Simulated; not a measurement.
# Fe2Cu4Si2S8, r2SCAN: a self-consistent calculation at fixed positions

Program: an electronic-structure code (development build), plane waves with its own PAW datasets. The cell is a known structure type with other elements put in, at an estimated volume. It was generated, and needn't be a real material.

## Input

Lengths are in Å, energies in eV and positions fractional. Keys for the starting density, mixing and convergence are left out.

```yaml
crystal:
  lattice:
    - [7.29474916, 0.0, 0.0]
    - [0.0, 6.21344061, 0.0]
    - [0.0, 0.0, 5.99150773]
  atoms:
    - { symbol: Fe, position: [0.0, 0.34757, 0.87283] }
    - { symbol: Fe, position: [0.5, 0.65243, 0.37283] }
    - { symbol: Cu, position: [0.24779, 0.17667, 0.36705] }
    - { symbol: Cu, position: [0.25221, 0.82333, 0.86705] }
    - { symbol: Cu, position: [0.75221, 0.17667, 0.36705] }
    - { symbol: Cu, position: [0.74779, 0.82333, 0.86705] }
    - { symbol: Si, position: [0.0, 0.68042, 0.3742] }
    - { symbol: Si, position: [0.5, 0.31958, 0.8742] }
    - { symbol: S, position: [0.0, 0.3642, 0.468] }
    - { symbol: S, position: [0.5, 0.6358, 0.968] }
    - { symbol: S, position: [0.0, 0.7045, 0.0337] }
    - { symbol: S, position: [0.5, 0.2955, 0.5337] }
    - { symbol: S, position: [0.27593, 0.16155, 0.9983] }
    - { symbol: S, position: [0.22407, 0.83845, 0.4983] }
    - { symbol: S, position: [0.72407, 0.16155, 0.9983] }
    - { symbol: S, position: [0.77593, 0.83845, 0.4983] }
kpoints:
  mp_grid: { grid: [3, 3, 3], shift: [0.0, 0.5, 0.0] }
magnetization:
  spin_polarized: false
scf:
  occupations: { method: fermi_dirac }
  lower_state_search: "off"
hamiltonian:
  pseudopotentials: { kind: paw }
  xc: r2scan
basis:
  ecutwfc: 500
```

## Result

- Free energy: -44024.2419 eV per cell, -2751.5151 eV per atom (its zero depends on the PAW datasets)
- Energy extrapolated to zero smearing: -44024.0158 eV per cell
- Valence electrons: 164
- k-points at the start of the run: 8
- Spin: not polarised

Electrons near each atom are the smooth valence density's integral over a sphere (radii in Å: Fe 1.40, Cu 1.40, Si 1.40, S 1.32). The spheres may overlap, only waves up to 11 Å⁻¹ are summed, and the values aren't ionic charges.

| Atom | Electrons |
|---|---|
| Fe 1 | 15.30 |
| Fe 2 | 15.30 |
| Cu 3 | 19.01 |
| Cu 4 | 19.01 |
| Cu 5 | 19.01 |
| Cu 6 | 19.01 |
| Si 7 | 4.58 |
| Si 8 | 4.58 |
| S 9 | 5.69 |
| S 10 | 5.69 |
| S 11 | 5.72 |
| S 12 | 5.72 |
| S 13 | 5.69 |
| S 14 | 5.69 |
| S 15 | 5.69 |
| S 16 | 5.69 |

Long-wave Fourier components of the smooth valence density, as its integral over the cell times exp(-iG·r), in electrons:

| h k l | d, Å | Re | Im |
|---|---|---|---|
| 0 1 0 | 6.213 | 13.3 | 0.00 |
| 1 1 0 | 4.730 | 0.00 | -14.9 |
| 1 -1 0 | 4.730 | 0.00 | 14.9 |
| 1 0 1 | 4.630 | 12.4 | 12.2 |
| 1 0 -1 | 4.630 | 12.4 | -12.2 |
| 0 1 1 | 4.313 | -25.0 | 21.7 |
| 0 1 -1 | 4.313 | 25.0 | 21.7 |
| 1 1 1 | 3.713 | -8.08 | -8.44 |
| 1 1 -1 | 3.713 | -8.08 | 8.44 |
| 1 -1 1 | 3.713 | -8.08 | -8.44 |
| 1 -1 -1 | 3.713 | -8.08 | 8.44 |
| 2 0 0 | 3.647 | -34.1 | 0.00 |
| 2 1 0 | 3.146 | -51.9 | 0.00 |
| 2 -1 0 | 3.146 | -51.9 | 0.00 |

This state isn't known to be the ground state.
